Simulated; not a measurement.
# PtSnHf, PBE: a self-consistent calculation at fixed positions

Program: an electronic-structure code (development build), plane waves with its own PAW datasets. The cell matches entry 1522662 of the Crystallography Open Database, at 1.046 times its volume per atom.

## Input

Lengths are in Å, energies in eV and positions fractional. Keys for the starting density, mixing and convergence are left out.

```yaml
crystal:
  lattice:
    - [0.0, 3.202621, 3.202621]
    - [3.202621, 0.0, 3.202621]
    - [3.202621, 3.202621, 0.0]
  atoms:
    - { symbol: Pt, position: [0.5, 0.5, 0.5] }
    - { symbol: Sn, position: [0.0, 0.0, 0.0] }
    - { symbol: Hf, position: [0.25, 0.25, 0.25] }
kpoints:
  mp_grid: { grid: [5, 5, 5], shift: [0.0, 0.0, 0.0] }
magnetization:
  spin_polarized: false
scf:
  occupations: { method: fermi_dirac }
  lower_state_search: "off"
hamiltonian:
  pseudopotentials: { kind: paw }
  xc: pbe
basis:
  ecutwfc: 420
```

## Result

- Free energy: -34269.2856 eV per cell, -11423.0952 eV per atom (its zero depends on the PAW datasets)
- Energy extrapolated to zero smearing: -34269.2560 eV per cell
- Valence electrons: 58
- k-points at the start of the run: 10
- Spin: not polarised

Electrons near each atom are the smooth valence density's integral over a sphere (radii in Å: Pt 1.40, Sn 1.40, Hf 1.40). The spheres may overlap, only waves up to 11 Å⁻¹ are summed, and the values aren't ionic charges.

| Atom | Electrons |
|---|---|
| Pt 1 | 16.99 |
| Sn 2 | 12.47 |
| Hf 3 | 24.17 |

Long-wave Fourier components of the smooth valence density, as its integral over the cell times exp(-iG·r), in electrons:

| h k l | d, Å | Re | Im |
|---|---|---|---|
| 0 0 1 | 3.698 | -3.24 | -19.5 |
| 0 1 0 | 3.698 | -3.24 | -19.5 |
| 1 0 0 | 3.698 | -3.24 | -19.5 |
| 1 1 1 | 3.698 | -3.24 | 19.5 |
| 0 1 1 | 3.203 | 1.98 | 0.00 |
| 1 0 1 | 3.203 | 1.98 | 0.00 |
| 1 1 0 | 3.203 | 1.98 | 0.00 |
| 0 1 -1 | 2.265 | 27.7 | 0.00 |
| 1 0 -1 | 2.265 | 27.7 | 0.00 |
| 1 1 2 | 2.265 | 27.7 | 0.00 |
| 1 2 1 | 2.265 | 27.7 | 0.00 |
| 1 -1 0 | 2.265 | 27.7 | 0.00 |
| 2 1 1 | 2.265 | 27.7 | 0.00 |
| 0 1 2 | 1.931 | -0.99 | 11.6 |

This state isn't known to be the ground state.
